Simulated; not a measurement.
# Sn2CLaCa, PBEsol: a self-consistent calculation at fixed positions

Program: an electronic-structure code (development build), plane waves with its own PAW datasets. The cell is a crystal's, with a point defect. It was generated, and needn't be a real material.

## Input

Lengths are in Å, energies in eV and positions fractional. Keys for the starting density, mixing and convergence are left out.

```yaml
crystal:
  lattice:
    - [0.237958, 5.095584, -0.143132]
    - [5.180888, 0.237958, 0.057417]
    - [2.641931, 2.83502, -6.170687]
  atoms:
    - { symbol: Sn, position: [0.131054, 0.131359, 0.726943] }
    - { symbol: Sn, position: [0.832239, 0.862552, 0.293572] }
    - { symbol: C, position: [0.9851, 0.004028, 0.006821] }
    - { symbol: La, position: [0.737018, 0.22915, 0.502369] }
    - { symbol: Ca, position: [0.255885, 0.726675, 0.488867] }
kpoints:
  mp_grid: { grid: [4, 4, 3], shift: [0.0, 0.0, 0.0] }
magnetization:
  spin_polarized: false
scf:
  occupations: { method: fermi_dirac }
  lower_state_search: "off"
hamiltonian:
  pseudopotentials: { kind: paw }
  xc: pbesol
basis:
  ecutwfc: 420
```

## Result

- Free energy: -20093.0398 eV per cell, -4018.6080 eV per atom (its zero depends on the PAW datasets)
- Energy extrapolated to zero smearing: -20092.9671 eV per cell
- Valence electrons: 53
- k-points at the start of the run: 26
- Spin: not polarised

Electrons near each atom are the smooth valence density's integral over a sphere (radii in Å: Sn 1.40, C 1.06, La 1.40, Ca 1.40). The spheres may overlap, only waves up to 11 Å⁻¹ are summed, and the values aren't ionic charges.

| Atom | Electrons |
|---|---|
| Sn 1 | 13.20 |
| Sn 2 | 13.19 |
| C 3 | 4.23 |
| La 4 | 8.47 |
| Ca 5 | 8.65 |

Long-wave Fourier components of the smooth valence density, as its integral over the cell times exp(-iG·r), in electrons:

| h k l | d, Å | Re | Im |
|---|---|---|---|
| 0 0 1 | 6.119 | -18.2 | -0.28 |
| 0 1 0 | 4.802 | 17.9 | 0.67 |
| 1 0 1 | 4.784 | 18.3 | 1.43 |
| 0 1 1 | 4.713 | 17.1 | -1.25 |
| 1 0 0 | 4.595 | 15.2 | 1.19 |
| 1 1 1 | 3.800 | 10.5 | -0.82 |
| 1 -1 0 | 3.461 | 9.93 | 3.44 |
| 1 0 2 | 3.272 | -12.5 | -1.12 |
| 1 1 2 | 3.263 | 9.25 | 2.26 |
| 0 1 -1 | 3.242 | -13.0 | -2.60 |
| 1 1 0 | 3.195 | 9.05 | 1.29 |
| 0 1 2 | 3.161 | -14.4 | 2.69 |
| 1 0 -1 | 3.094 | -11.8 | -0.96 |
| 1 -1 1 | 3.088 | 10.3 | -0.81 |

This state isn't known to be the ground state.
